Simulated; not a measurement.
# Fe4O8H4, a composed functional: a self-consistent calculation at fixed positions

Program: an electronic-structure code (development build), plane waves with its own PAW datasets. The cell is a slab in vacuum. It was generated, and needn't be a real material.

## Input

Lengths are in Å, energies in eV and positions fractional. Keys for the starting density, mixing and convergence are left out.

```yaml
crystal:
  lattice:
    - [4.725772, 0.0, 0.0]
    - [0.015365, -3.076693, 0.0]
    - [0.0, 0.0, 26.50613174]
  atoms:
    - { symbol: Fe, position: [0.059876, 0.288612, 0.58699614] }
    - { symbol: Fe, position: [0.554932, 0.74924, 0.50875247] }
    - { symbol: Fe, position: [0.475424, 0.264454, 0.40454301] }
    - { symbol: Fe, position: [0.969308, 0.731904, 0.32068052] }
    - { symbol: O, position: [0.71322, 0.307962, 0.34213999] }
    - { symbol: O, position: [0.230723, 0.768101, 0.37480787] }
    - { symbol: O, position: [0.792285, 0.187372, 0.53480221] }
    - { symbol: O, position: [0.300166, 0.759516, 0.56828873] }
    - { symbol: O, position: [0.22166, 0.293608, 0.66844544] }
    - { symbol: O, position: [0.7071, 0.795931, 0.43528273] }
    - { symbol: O, position: [0.328476, 0.273734, 0.47609658] }
    - { symbol: O, position: [0.796854, 0.779586, 0.62586084] }
    - { symbol: H, position: [0.403407, 0.270686, 0.67931948] }
    - { symbol: H, position: [0.912875, 0.81006, 0.4251591] }
    - { symbol: H, position: [0.107198, 0.290673, 0.49102788] }
    - { symbol: H, position: [0.615252, 0.792024, 0.61386153] }
kpoints:
  mp_grid: { grid: [4, 6, 1], shift: [0.5, 0.5, 0.0] }
magnetization:
  spin_polarized: false
scf:
  occupations: { method: fermi_dirac }
  lower_state_search: "off"
hamiltonian:
  pseudopotentials: { kind: paw }
  xc: { exchange: r2scan, correlation: pbe }
efield:
  axis: 3
  dipole_correction: true
basis:
  ecutwfc: 500
```

## Result

- Free energy: -22542.4080 eV per cell, -1408.9005 eV per atom (its zero depends on the PAW datasets)
- Energy extrapolated to zero smearing: -22542.1941 eV per cell
- Valence electrons: 116
- k-points at the start of the run: 12
- Spin: not polarised

Electrons near each atom are the smooth valence density's integral over a sphere (radii in Å: Fe 1.40, O 0.95, H 0.66). The spheres may overlap, only waves up to 11 Å⁻¹ are summed, and the values aren't ionic charges.

| Atom | Electrons |
|---|---|
| Fe 1 | 15.72 |
| Fe 2 | 15.96 |
| Fe 3 | 15.82 |
| Fe 4 | 15.60 |
| O 5 | 5.59 |
| O 6 | 5.62 |
| O 7 | 5.64 |
| O 8 | 5.63 |
| O 9 | 5.67 |
| O 10 | 5.86 |
| O 11 | 5.78 |
| O 12 | 5.78 |
| H 13 | 1.22 |
| H 14 | 0.94 |
| H 15 | 0.73 |
| H 16 | 1.21 |

Long-wave Fourier components of the smooth valence density, as its integral over the cell times exp(-iG·r), in electrons:

| h k l | d, Å | Re | Im |
|---|---|---|---|
| 0 0 1 | 26.506 | -89.8 | -12.4 |
| 0 0 2 | 13.253 | 32.9 | 9.76 |
| 0 0 3 | 8.835 | 11.2 | 5.75 |
| 0 0 4 | 6.627 | -19.2 | -18.1 |
| 0 0 5 | 5.301 | 4.16 | 15.9 |
| 1 0 0 | 4.726 | -2.47 | 0.51 |
| 1 0 1 | 4.652 | 17.0 | 2.95 |
| 1 0 -1 | 4.652 | 1.92 | -3.92 |
| 1 0 2 | 4.451 | -28.7 | -13.3 |
| 1 0 -2 | 4.451 | -15.1 | 15.2 |
| 0 0 6 | 4.418 | 6.44 | -4.11 |
| 1 0 3 | 4.167 | 23.7 | 24.2 |
| 1 0 -3 | 4.167 | 25.3 | -29.8 |
| 1 0 4 | 3.848 | -7.72 | -21.8 |

This state isn't known to be the ground state.
